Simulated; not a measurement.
# Hg5Lu5, a composed functional: a self-consistent calculation at fixed positions

Program: an electronic-structure code (development build), plane waves with its own PAW datasets. The cell is a slab in vacuum. It was generated, and needn't be a real material.

## Input

Lengths are in Å, energies in eV and positions fractional. Keys for the starting density, mixing and convergence are left out.

```yaml
crystal:
  lattice:
    - [3.653113, 0.0, 0.0]
    - [-0.084064, 5.123288, 0.0]
    - [0.0, 0.0, 22.129651]
  atoms:
    - { symbol: Hg, position: [0.985575, 0.765766, 0.06376] }
    - { symbol: Hg, position: [0.997262, 0.206219, 0.175638] }
    - { symbol: Hg, position: [0.020379, 0.710163, 0.294716] }
    - { symbol: Hg, position: [0.014061, 0.246425, 0.409047] }
    - { symbol: Hg, position: [0.002129, 0.731789, 0.533477] }
    - { symbol: Lu, position: [0.514128, 0.230717, 0.050739] }
    - { symbol: Lu, position: [0.541918, 0.692292, 0.172318] }
    - { symbol: Lu, position: [0.473767, 0.208207, 0.300086] }
    - { symbol: Lu, position: [0.55209, 0.734145, 0.418282] }
    - { symbol: Lu, position: [0.519881, 0.136516, 0.527025] }
kpoints:
  mp_grid: { grid: [5, 4, 1], shift: [0.0, 0.0, 0.0] }
magnetization:
  spin_polarized: false
scf:
  occupations: { method: fermi_dirac }
  lower_state_search: "off"
hamiltonian:
  pseudopotentials: { kind: paw }
  xc: { exchange: r2scan, correlation: pbesol }
basis:
  ecutwfc: 500
```

## Result

- Free energy: -142988.2818 eV per cell, -14298.8282 eV per atom (its zero depends on the PAW datasets)
- Energy extrapolated to zero smearing: -142988.1590 eV per cell
- Valence electrons: 225
- k-points at the start of the run: 11
- Spin: not polarised

Electrons near each atom are the smooth valence density's integral over a sphere (radii in Å: Hg 1.40, Lu 1.40). The spheres may overlap, only waves up to 11 Å⁻¹ are summed, and the values aren't ionic charges.

| Atom | Electrons |
|---|---|
| Hg 1 | 18.71 |
| Hg 2 | 18.69 |
| Hg 3 | 18.70 |
| Hg 4 | 18.76 |
| Hg 5 | 18.74 |
| Lu 6 | 22.67 |
| Lu 7 | 22.75 |
| Lu 8 | 22.76 |
| Lu 9 | 22.78 |
| Lu 10 | 22.81 |

Long-wave Fourier components of the smooth valence density, as its integral over the cell times exp(-iG·r), in electrons:

| h k l | d, Å | Re | Im |
|---|---|---|---|
| 0 0 1 | 22.130 | -32.9 | -112 |
| 0 0 2 | 11.065 | 32.8 | -16.9 |
| 0 0 3 | 7.377 | -21.8 | -23.9 |
| 0 0 4 | 5.532 | 13.8 | -31.9 |
| 0 1 0 | 5.123 | 13.0 | 0.29 |
| 0 1 1 | 4.991 | -8.83 | -2.84 |
| 0 1 -1 | 4.991 | -7.99 | -8.15 |
| 0 1 2 | 4.649 | 18.8 | -4.14 |
| 0 1 -2 | 4.649 | 9.13 | 4.31 |
| 0 0 5 | 4.426 | -7.81 | 2.68 |
| 0 1 3 | 4.208 | -1.10 | -12.1 |
| 0 1 -3 | 4.208 | -6.39 | -20.1 |
| 0 1 4 | 3.759 | -4.16 | -24.5 |
| 0 1 -4 | 3.759 | 26.9 | 6.92 |

This state isn't known to be the ground state.
